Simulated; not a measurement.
# Bi4FeS7, PBE: a self-consistent calculation at fixed positions

Program: an electronic-structure code (development build), plane waves with its own PAW datasets. The cell is strained, with displaced atoms. It was generated, and needn't be a real material.

## Input

Lengths are in Å, energies in eV and positions fractional. Keys for the starting density, mixing and convergence are left out.

```yaml
crystal:
  lattice:
    - [0.002752, 4.070313, 0.003189]
    - [6.529678, -2.030731, -0.011533]
    - [3.022762, -0.007166, -11.723145]
  atoms:
    - { symbol: Bi, position: [0.120899, 0.269393, 0.0686] }
    - { symbol: Bi, position: [0.892864, 0.762804, 0.925211] }
    - { symbol: Bi, position: [0.340122, 0.664944, 0.336616] }
    - { symbol: Bi, position: [0.702726, 0.327605, 0.663023] }
    - { symbol: Fe, position: [0.045598, 0.97217, 0.495342] }
    - { symbol: S, position: [0.99811, 0.928232, 0.31157] }
    - { symbol: S, position: [0.029325, 0.04767, 0.69112] }
    - { symbol: S, position: [0.288916, 0.508553, 0.870347] }
    - { symbol: S, position: [0.748408, 0.474577, 0.158973] }
    - { symbol: S, position: [0.34039, 0.718492, 0.560641] }
    - { symbol: S, position: [0.641847, 0.303034, 0.455837] }
    - { symbol: S, position: [0.533348, 0.011144, 0.976217] }
kpoints:
  mp_grid: { grid: [5, 3, 2], shift: [0.5, 0.0, 0.0] }
magnetization:
  spin_polarized: false
scf:
  occupations: { method: fermi_dirac }
  lower_state_search: "off"
hamiltonian:
  pseudopotentials: { kind: paw }
  xc: pbe
basis:
  ecutwfc: 420
```

## Result

- Free energy: -60382.9190 eV per cell, -5031.9099 eV per atom (its zero depends on the PAW datasets)
- Energy extrapolated to zero smearing: -60382.8244 eV per cell
- Valence electrons: 118
- k-points at the start of the run: 16
- Spin: not polarised

Electrons near each atom are the smooth valence density's integral over a sphere (radii in Å: Bi 1.40, Fe 1.40, S 1.32). The spheres may overlap, only waves up to 11 Å⁻¹ are summed, and the values aren't ionic charges.

| Atom | Electrons |
|---|---|
| Bi 1 | 12.66 |
| Bi 2 | 12.62 |
| Bi 3 | 12.63 |
| Bi 4 | 12.67 |
| Fe 5 | 15.29 |
| S 6 | 5.34 |
| S 7 | 5.25 |
| S 8 | 5.29 |
| S 9 | 5.17 |
| S 10 | 5.16 |
| S 11 | 5.19 |
| S 12 | 5.24 |

Long-wave Fourier components of the smooth valence density, as its integral over the cell times exp(-iG·r), in electrons:

| h k l | d, Å | Re | Im |
|---|---|---|---|
| 0 0 1 | 11.719 | -7.09 | 0.82 |
| 0 1 0 | 6.322 | 3.34 | 2.28 |
| 0 1 1 | 6.259 | -3.26 | -0.66 |
| 0 0 2 | 5.859 | 21.3 | 2.63 |
| 0 1 -1 | 5.058 | -17.0 | -5.72 |
| 0 1 2 | 4.963 | -16.2 | 3.85 |
| 0 0 3 | 3.906 | 10.5 | 3.08 |
| 1 0 0 | 3.876 | 17.4 | -3.17 |
| 1 -1 0 | 3.873 | 11.5 | -4.48 |
| 0 1 -2 | 3.843 | 43.9 | -1.31 |
| 0 1 3 | 3.774 | -29.5 | -1.41 |
| 1 0 1 | 3.766 | -10.2 | 3.83 |
| 1 -1 -1 | 3.766 | -6.36 | 9.18 |
| 1 0 -1 | 3.600 | 13.9 | 2.12 |

This state isn't known to be the ground state.
